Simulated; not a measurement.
# Li4In4S8, PBEsol: a self-consistent calculation at fixed positions

Program: an electronic-structure code (development build), plane waves with its own PAW datasets. The cell is a crystal's, with a point defect. It was generated, and needn't be a real material.

## Input

Lengths are in Å, energies in eV and positions fractional. Keys for the starting density, mixing and convergence are left out.

```yaml
crystal:
  lattice:
    - [6.627522, 0.026265, -0.060708]
    - [0.027941, 7.054092, 0.00601]
    - [-0.075487, 0.007025, 8.223694]
  atoms:
    - { symbol: Li, position: [0.578108, 0.087029, 0.397119] }
    - { symbol: Li, position: [0.570152, 0.586338, 0.106394] }
    - { symbol: Li, position: [0.083112, 0.904692, 0.610951] }
    - { symbol: Li, position: [0.081028, 0.41678, 0.885224] }
    - { symbol: In, position: [0.051437, 0.413563, 0.364327] }
    - { symbol: In, position: [0.056843, 0.918902, 0.124898] }
    - { symbol: S, position: [0.548239, 0.588611, 0.621136] }
    - { symbol: In, position: [0.535452, 0.062215, 0.880878] }
    - { symbol: S, position: [0.181863, 0.589961, 0.135903] }
    - { symbol: S, position: [0.203519, 0.087641, 0.374771] }
    - { symbol: In, position: [0.710809, 0.417209, 0.863128] }
    - { symbol: S, position: [0.672976, 0.907976, 0.62184] }
    - { symbol: S, position: [0.686125, 0.408635, 0.377344] }
    - { symbol: S, position: [0.685147, 0.91317, 0.133943] }
    - { symbol: S, position: [0.181254, 0.578972, 0.62481] }
    - { symbol: S, position: [0.186846, 0.102252, 0.861742] }
kpoints:
  mp_grid: { grid: [3, 3, 3], shift: [0.0, 0.5, 0.5] }
magnetization:
  spin_polarized: false
scf:
  occupations: { method: fermi_dirac }
  lower_state_search: "off"
hamiltonian:
  pseudopotentials: { kind: paw }
  xc: pbesol
basis:
  ecutwfc: 420
```

## Result

- Free energy: -30000.9905 eV per cell, -1875.0619 eV per atom (its zero depends on the PAW datasets)
- Energy extrapolated to zero smearing: -30000.9119 eV per cell
- Valence electrons: 112
- k-points at the start of the run: 14
- Spin: not polarised

Electrons near each atom are the smooth valence density's integral over a sphere (radii in Å: Li 1.40, In 1.40, S 1.32). The spheres may overlap, only waves up to 11 Å⁻¹ are summed, and the values aren't ionic charges.

| Atom | Electrons |
|---|---|
| Li 1 | 2.88 |
| Li 2 | 2.70 |
| Li 3 | 2.70 |
| Li 4 | 2.91 |
| In 5 | 11.53 |
| In 6 | 11.44 |
| S 7 | 5.10 |
| In 8 | 11.59 |
| S 9 | 5.35 |
| S 10 | 5.29 |
| In 11 | 11.51 |
| S 12 | 5.20 |
| S 13 | 5.24 |
| S 14 | 5.30 |
| S 15 | 5.20 |
| S 16 | 5.34 |

Long-wave Fourier components of the smooth valence density, as the integral over the cell of the density times exp(-iG·r), in electrons:

| h k l | d, Å | Re | Im |
|---|---|---|---|
| 0 0 1 | 8.223 | 8.24 | -0.37 |
| 0 1 0 | 7.054 | 0.44 | -5.49 |
| 1 0 0 | 6.627 | 3.91 | 2.33 |
| 0 1 1 | 5.359 | 16.1 | 0.54 |
| 0 1 -1 | 5.349 | 9.02 | 0.88 |
| 1 0 -1 | 5.207 | 5.32 | 23.7 |
| 1 0 1 | 5.114 | -13.0 | -14.8 |
| 1 1 0 | 4.849 | -3.43 | -2.71 |
| 1 -1 0 | 4.811 | -8.77 | -6.24 |
| 1 1 -1 | 4.199 | 4.20 | 3.68 |
| 1 -1 -1 | 4.179 | -5.09 | -7.10 |
| 1 1 1 | 4.155 | 8.11 | 1.82 |
| 1 -1 1 | 4.126 | 4.72 | -16.0 |
| 0 0 2 | 4.111 | -1.45 | 11.0 |

This state isn't known to be the ground state.
